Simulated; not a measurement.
# As2CaZn2, a composed functional: a self-consistent calculation at fixed positions

Program: an electronic-structure code (development build), plane waves with its own PAW datasets. The cell is strained, with displaced atoms. It was generated, and needn't be a real material.

## Input

Lengths are in Å, energies in eV and positions fractional. Keys for the starting density, mixing and convergence are left out.

```yaml
crystal:
  lattice:
    - [4.164412, -0.000571, 0.011946]
    - [-2.082701, 3.635028, -0.012969]
    - [0.020121, -0.013607, 6.983073]
  atoms:
    - { symbol: As, position: [0.306549, 0.645159, 0.257229] }
    - { symbol: As, position: [0.65319, 0.304728, 0.736929] }
    - { symbol: Ca, position: [0.966413, 0.999415, 0.955266] }
    - { symbol: Zn, position: [0.358342, 0.697096, 0.641649] }
    - { symbol: Zn, position: [0.677731, 0.311467, 0.35913] }
kpoints:
  mp_grid: { grid: [5, 5, 3], shift: [0.0, 0.5, 0.5] }
magnetization:
  spin_polarized: false
scf:
  occupations: { method: methfessel_paxton, width: 0.1404 }
  lower_state_search: "off"
hamiltonian:
  pseudopotentials: { kind: paw }
  xc: { exchange: pbe, correlation: lda }
basis:
  ecutwfc: 420
```

## Result

- Free energy: -18331.6771 eV per cell, -3666.3354 eV per atom (its zero depends on the PAW datasets)
- Energy extrapolated to zero smearing: -18331.6771 eV per cell
- Valence electrons: 64
- k-points at the start of the run: 38
- Spin: not polarised

Electrons near each atom are the smooth valence density's integral over a sphere (radii in Å: As 1.40, Ca 1.40, Zn 1.40). The spheres may overlap, only waves up to 11 Å⁻¹ are summed, and the values aren't ionic charges.

| Atom | Electrons |
|---|---|
| As 1 | 14.26 |
| As 2 | 14.43 |
| Ca 3 | 8.52 |
| Zn 4 | 11.38 |
| Zn 5 | 11.33 |

Long-wave Fourier components of the smooth valence density, as its integral over the cell times exp(-iG·r), in electrons:

| h k l | d, Å | Re | Im |
|---|---|---|---|
| 0 0 1 | 6.983 | -7.40 | 2.33 |
| 0 1 0 | 3.635 | -10.9 | -1.56 |
| 1 -1 0 | 3.614 | -17.3 | 2.66 |
| 1 0 0 | 3.613 | -14.0 | 1.16 |
| 0 0 2 | 3.491 | -20.4 | 2.65 |
| 0 1 -1 | 3.229 | 4.50 | -4.55 |
| 0 1 1 | 3.219 | 15.8 | 5.28 |
| 1 -1 1 | 3.219 | 19.4 | 2.90 |
| 1 0 1 | 3.213 | 4.49 | -1.82 |
| 1 0 -1 | 3.205 | 19.7 | 2.30 |
| 1 -1 -1 | 3.200 | 6.46 | -1.05 |
| 0 1 -2 | 2.523 | 1.57 | -0.99 |
| 1 -1 2 | 2.520 | 25.1 | 2.14 |
| 1 0 2 | 2.515 | 2.62 | 6.29 |

This state isn't known to be the ground state.
